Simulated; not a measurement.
# Ru5Ce, PBE: a self-consistent calculation at fixed positions

Program: an electronic-structure code (development build), plane waves with its own PAW datasets. The cell is a known structure type with other elements put in, then strained and with its atoms displaced. It was generated, and needn't be a real material.

## Input

Lengths are in Å, energies in eV and positions fractional. Keys for the starting density, mixing and convergence are left out.

```yaml
crystal:
  lattice:
    - [5.293086, -0.030974, 0.067459]
    - [-2.673367, 4.623737, 0.006402]
    - [0.0543, 0.0373, 4.28757]
  atoms:
    - { symbol: Ru, position: [0.359069, 0.696485, 0.996632] }
    - { symbol: Ru, position: [0.676085, 0.331067, 0.984995] }
    - { symbol: Ru, position: [0.528944, 0.038386, 0.535572] }
    - { symbol: Ru, position: [0.515929, 0.513511, 0.510579] }
    - { symbol: Ru, position: [0.013678, 0.51939, 0.46705] }
    - { symbol: Ce, position: [0.984115, 0.994905, 0.001575] }
kpoints:
  mp_grid: { grid: [4, 4, 4], shift: [0.0, 0.0, 0.0] }
magnetization:
  spin_polarized: false
scf:
  occupations: { method: fermi_dirac }
  lower_state_search: "off"
hamiltonian:
  pseudopotentials: { kind: paw }
  xc: pbe
basis:
  ecutwfc: 420
```

## Result

- Free energy: -35968.1707 eV per cell, -5994.6951 eV per atom (its zero depends on the PAW datasets)
- Energy extrapolated to zero smearing: -35967.9928 eV per cell
- Valence electrons: 92
- k-points at the start of the run: 36
- Spin: not polarised

Electrons near each atom are the smooth valence density's integral over a sphere (radii in Å: Ru 1.40, Ce 1.40). The spheres may overlap, only waves up to 11 Å⁻¹ are summed, and the values aren't ionic charges.

| Atom | Electrons |
|---|---|
| Ru 1 | 15.28 |
| Ru 2 | 15.37 |
| Ru 3 | 15.42 |
| Ru 4 | 15.27 |
| Ru 5 | 15.29 |
| Ce 6 | 9.36 |

Long-wave Fourier components of the smooth valence density, as its integral over the cell times exp(-iG·r), in electrons:

| h k l | d, Å | Re | Im |
|---|---|---|---|
| 1 -1 0 | 4.613 | -18.8 | -0.55 |
| 0 1 0 | 4.607 | -15.7 | 0.75 |
| 1 0 0 | 4.565 | -18.5 | 4.79 |
| 0 0 1 | 4.286 | -4.51 | 2.37 |
| 1 0 1 | 3.174 | 2.54 | -5.84 |
| 0 1 1 | 3.166 | 8.37 | 4.23 |
| 1 -1 1 | 3.161 | 4.28 | 1.56 |
| 1 -1 -1 | 3.119 | 2.83 | 1.92 |
| 0 1 -1 | 3.111 | 5.48 | -1.72 |
| 1 0 -1 | 3.078 | 4.95 | 5.19 |
| 1 -2 0 | 2.671 | 12.1 | -0.64 |
| 2 -1 0 | 2.646 | 11.6 | -1.30 |
| 1 1 0 | 2.643 | 12.1 | 0.89 |
| 2 -2 0 | 2.306 | 17.9 | 1.75 |

This state isn't known to be the ground state.
